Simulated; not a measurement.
# YRu2Ge2, r2SCAN: a self-consistent calculation at fixed positions

Program: an electronic-structure code (development build), plane waves with its own PAW datasets. The cell is a known structure type with other elements put in, then strained and with its atoms displaced. It was generated, and needn't be a real material.

## Input

Lengths are in Å, energies in eV and positions fractional. Keys for the starting density, mixing and convergence are left out.

```yaml
crystal:
  lattice:
    - [-0.026008, 4.103686, 0.032903]
    - [4.091867, -0.026008, -0.006887]
    - [2.04105, 2.000043, -4.765058]
  atoms:
    - { symbol: "Y", position: [0.955401, 0.043765, 0.008532] }
    - { symbol: Ru, position: [0.682691, 0.265573, 0.49883] }
    - { symbol: Ru, position: [0.172827, 0.745903, 0.506593] }
    - { symbol: Ge, position: [0.428048, 0.399819, 0.205059] }
    - { symbol: Ge, position: [0.602971, 0.565108, 0.738027] }
kpoints:
  mp_grid: { grid: [5, 5, 4], shift: [0.0, 0.0, 0.0] }
magnetization:
  spin_polarized: false
scf:
  occupations: { method: gaussian, width: 0.0121 }
  lower_state_search: "off"
hamiltonian:
  pseudopotentials: { kind: paw }
  xc: r2scan
basis:
  ecutwfc: 500
```

## Result

- Free energy: -24247.2081 eV per cell, -4849.4416 eV per atom (its zero depends on the PAW datasets)
- Energy extrapolated to zero smearing: -24247.2080 eV per cell
- Valence electrons: 71
- k-points at the start of the run: 51
- Spin: not polarised

Electrons near each atom are the smooth valence density's integral over a sphere (radii in Å: Y 1.40, Ru 1.40, Ge 1.40). The spheres may overlap, only waves up to 11 Å⁻¹ are summed, and the values aren't ionic charges.

| Atom | Electrons |
|---|---|
| Y 1 | 8.94 |
| Ru 2 | 15.84 |
| Ru 3 | 15.54 |
| Ge 4 | 13.83 |
| Ge 5 | 14.36 |

Long-wave Fourier components of the smooth valence density, as its integral over the cell times exp(-iG·r), in electrons:

| h k l | d, Å | Re | Im |
|---|---|---|---|
| 0 0 1 | 4.778 | -15.9 | 0.47 |
| 1 0 0 | 3.792 | -11.5 | 3.96 |
| 0 1 1 | 3.766 | -5.03 | -5.79 |
| 0 1 0 | 3.757 | -13.9 | -3.85 |
| 1 0 1 | 3.748 | -6.86 | 0.33 |
| 1 -1 0 | 2.916 | 6.30 | -10.3 |
| 1 1 1 | 2.879 | 4.97 | -4.24 |
| 1 0 -1 | 2.536 | 10.4 | -1.10 |
| 0 1 2 | 2.517 | 15.2 | 4.31 |
| 0 1 -1 | 2.509 | 12.4 | -1.39 |
| 1 -1 -1 | 2.504 | 18.5 | 9.70 |
| 1 0 2 | 2.497 | 15.9 | 3.82 |
| 1 1 0 | 2.476 | 26.7 | 6.51 |
| 1 -1 1 | 2.474 | 19.8 | 9.12 |

This state isn't known to be the ground state.
